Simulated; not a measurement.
# Ga2Fe4O8, PBE: a self-consistent calculation at fixed positions

Program: an electronic-structure code (development build), plane waves with its own PAW datasets. The cell is a known structure type with other elements put in, then strained and with its atoms displaced. It was generated, and needn't be a real material.

## Input

Lengths are in Å, energies in eV and positions fractional. Keys for the starting density, mixing and convergence are left out.

```yaml
crystal:
  lattice:
    - [0.076483, 4.21017, 4.397592]
    - [4.298001, 0.044852, 4.429223]
    - [4.237243, 4.181043, 0.10561]
  atoms:
    - { symbol: Ga, position: [0.133578, 0.101358, 0.133105] }
    - { symbol: Ga, position: [0.876723, 0.8728, 0.882928] }
    - { symbol: Fe, position: [0.487682, 0.505533, 0.495295], spin: 4.0 }
    - { symbol: Fe, position: [0.002267, 0.505648, 0.490153], spin: 4.0 }
    - { symbol: Fe, position: [0.488087, 0.504183, 0.999349], spin: 4.0 }
    - { symbol: Fe, position: [0.496504, 0.995326, 0.500855], spin: 4.0 }
    - { symbol: O, position: [0.228848, 0.252277, 0.233459] }
    - { symbol: O, position: [0.243075, 0.746716, 0.759157] }
    - { symbol: O, position: [0.236494, 0.253595, 0.773173] }
    - { symbol: O, position: [0.750842, 0.237045, 0.74952] }
    - { symbol: O, position: [0.759987, 0.247524, 0.25305] }
    - { symbol: O, position: [0.755744, 0.749319, 0.755685] }
    - { symbol: O, position: [0.248199, 0.768421, 0.24659] }
    - { symbol: O, position: [0.746396, 0.774642, 0.236415] }
kpoints:
  mp_grid: { grid: [4, 4, 4], shift: [0.0, 0.0, 0.5] }
magnetization:
  spin_polarized: true
scf:
  occupations: { method: fermi_dirac }
hamiltonian:
  pseudopotentials: { kind: paw }
  xc: pbe
basis:
  ecutwfc: 420
```

## Result

- Free energy: -30024.2336 eV per cell, -2144.5881 eV per atom (its zero depends on the PAW datasets)
- Energy extrapolated to zero smearing: -30024.1391 eV per cell
- Valence electrons: 138
- k-points at the start of the run: 32
- Spin: collinear
- Total spin moment of the cell: about 18.0 μB

Electrons near each atom are the smooth valence density's integral over a sphere (radii in Å: Ga 1.40, Fe 1.40, O 0.95). The spheres may overlap, only waves up to 11 Å⁻¹ are summed, and the values aren't ionic charges. The spin moments are the program's own, from other spheres that don't overlap.

| Atom | Electrons | Spin moment, μB |
|---|---|---|
| Ga 1 | 14.51 | 0.02 |
| Ga 2 | 13.90 | 0.02 |
| Fe 3 | 15.29 | 3.63 |
| Fe 4 | 15.22 | 3.64 |
| Fe 5 | 15.28 | 3.58 |
| Fe 6 | 15.20 | 3.61 |
| O 7 | 5.71 | 0.25 |
| O 8 | 5.74 | 0.24 |
| O 9 | 5.72 | 0.25 |
| O 10 | 5.69 | 0.25 |
| O 11 | 5.68 | 0.27 |
| O 12 | 5.67 | 0.27 |
| O 13 | 5.84 | 0.21 |
| O 14 | 5.78 | 0.23 |

Long-wave Fourier components of the smooth valence density, as its integral over the cell times exp(-iG·r), in electrons:

| h k l | d, Å | Re | Im |
|---|---|---|---|
| 1 1 1 | 4.995 | 9.57 | 0.43 |
| 0 1 0 | 4.926 | -9.26 | 2.87 |
| 1 0 0 | 4.880 | -10.2 | -2.97 |
| 0 0 1 | 4.836 | -9.49 | -1.89 |
| 1 1 0 | 4.358 | 0.96 | 1.08 |
| 0 1 1 | 4.228 | 1.26 | -1.10 |
| 1 0 1 | 4.173 | -0.42 | -1.28 |
| 1 2 1 | 3.084 | -18.1 | 1.83 |
| 2 1 1 | 3.040 | -18.4 | 0.92 |
| 0 1 -1 | 2.988 | 17.7 | 1.42 |
| 1 0 -1 | 2.987 | 18.0 | 0.27 |
| 1 1 2 | 2.975 | -18.2 | 2.07 |
| 1 -1 0 | 2.965 | 17.4 | 2.04 |
| 2 2 1 | 2.647 | -34.8 | -1.07 |

This state isn't known to be the ground state.
